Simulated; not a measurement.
# Rh4Sr2, BLYP +U with spin-orbit coupling: a self-consistent calculation at fixed positions

Program: an electronic-structure code (development build), plane waves with its own PAW datasets. The cell is strained, with displaced atoms. It was generated, and needn't be a real material.

## Input

Lengths are in Å, energies in eV and positions fractional. Keys for the starting density, mixing and convergence are left out.

```yaml
crystal:
  lattice:
    - [-0.009903, 3.927614, 3.877978]
    - [3.869205, 0.009172, 3.858904]
    - [3.891326, 3.93066, -0.012949]
  atoms:
    - { symbol: Rh, position: [0.63279, 0.620011, 0.622488], spin: 1, spin_axis: [0.70354, 0.71065, -0.00234] }
    - { symbol: Rh, position: [0.127205, 0.614511, 0.631858], spin: 1, spin_axis: [0.70354, 0.71065, -0.00234] }
    - { symbol: Rh, position: [0.608546, 0.605986, 0.132029], spin: 1, spin_axis: [0.70354, 0.71065, -0.00234] }
    - { symbol: Rh, position: [0.609188, 0.131598, 0.632326], spin: 1, spin_axis: [0.70354, 0.71065, -0.00234] }
    - { symbol: Sr, position: [0.029798, 0.990807, 0.998367] }
    - { symbol: Sr, position: [0.254457, 0.244521, 0.251846] }
kpoints:
  mp_grid: { grid: [4, 4, 4], shift: [0.0, 0.0, 0.0] }
magnetization:
  noncollinear: true
  spin_orbit: true
scf:
  occupations: { method: fermi_dirac }
hamiltonian:
  pseudopotentials: { kind: paw_fr }
  xc: blyp
  hubbard:
    projectors: all-electron-ortho-atomic
    sites: [{ species: Rh, l: d, u_eff: 3.02 }]
basis:
  ecutwfc: 420
```

## Result

- Free energy: -32785.6855 eV per cell, -5464.2809 eV per atom (its zero depends on the PAW datasets)
- Energy extrapolated to zero smearing: -32785.6158 eV per cell
- Valence electrons: 88
- k-points at the start of the run: 64
- Spin: spinor wavefunctions
- Total spin moment of the cell: about (0.6, 0.1, 0.4) μB

Electrons near each atom are the smooth valence density's integral over a sphere (radii in Å: Rh 1.40, Sr 1.40). The spheres may overlap, only waves up to 11 Å⁻¹ are summed, and the values aren't ionic charges. The spin moments are the program's own, under a smooth weight round each atom that overlaps its neighbours', so an atom can show some of a neighbour's spin and they needn't add up to the total.

| Atom | Electrons | Spin moment (x, y, z), μB |
|---|---|---|
| Rh 1 | 16.28 | 0.11, 0.02, 0.08 |
| Rh 2 | 16.30 | 0.14, 0.02, 0.10 |
| Rh 3 | 16.30 | 0.12, 0.02, 0.09 |
| Rh 4 | 16.30 | 0.10, 0.02, 0.08 |
| Sr 5 | 8.17 | 0.00, 0.00, 0.00 |
| Sr 6 | 8.17 | 0.00, 0.00, 0.00 |

Eigenvalues of the Hubbard occupation matrices (spin and orbital together):

- Rh 1 4d: 0.70 0.73 0.77 0.81 0.92 0.92 0.94 0.95 0.95 0.96
- Rh 2 4d: 0.71 0.71 0.80 0.81 0.92 0.92 0.94 0.94 0.96 0.96
- Rh 3 4d: 0.71 0.72 0.79 0.81 0.91 0.92 0.94 0.95 0.96 0.96
- Rh 4 4d: 0.71 0.73 0.77 0.81 0.92 0.92 0.94 0.95 0.95 0.96

Long-wave Fourier components of the smooth valence density, as its integral over the cell times exp(-iG·r), in electrons:

| h k l | d, Å | Re | Im |
|---|---|---|---|
| 0 0 1 | 4.512 | -12.5 | 13.1 |
| 1 0 0 | 4.507 | -14.6 | 9.74 |
| 1 1 1 | 4.492 | -10.6 | -15.3 |
| 0 1 0 | 4.478 | -14.9 | 10.5 |
| 1 0 1 | 3.925 | 0.14 | -0.84 |
| 0 1 1 | 3.885 | 1.04 | 0.20 |
| 1 1 0 | 3.875 | 1.15 | -0.54 |
| 1 1 2 | 2.765 | 8.24 | -2.70 |
| 2 1 1 | 2.760 | 7.51 | 3.06 |
| 1 -1 0 | 2.757 | 8.11 | -2.83 |
| 0 1 -1 | 2.755 | 8.20 | -0.05 |
| 1 0 -1 | 2.755 | 8.03 | -1.85 |
| 1 2 1 | 2.732 | 7.57 | 3.52 |
| 1 0 2 | 2.364 | 14.8 | 15.4 |

This state isn't known to be the ground state.
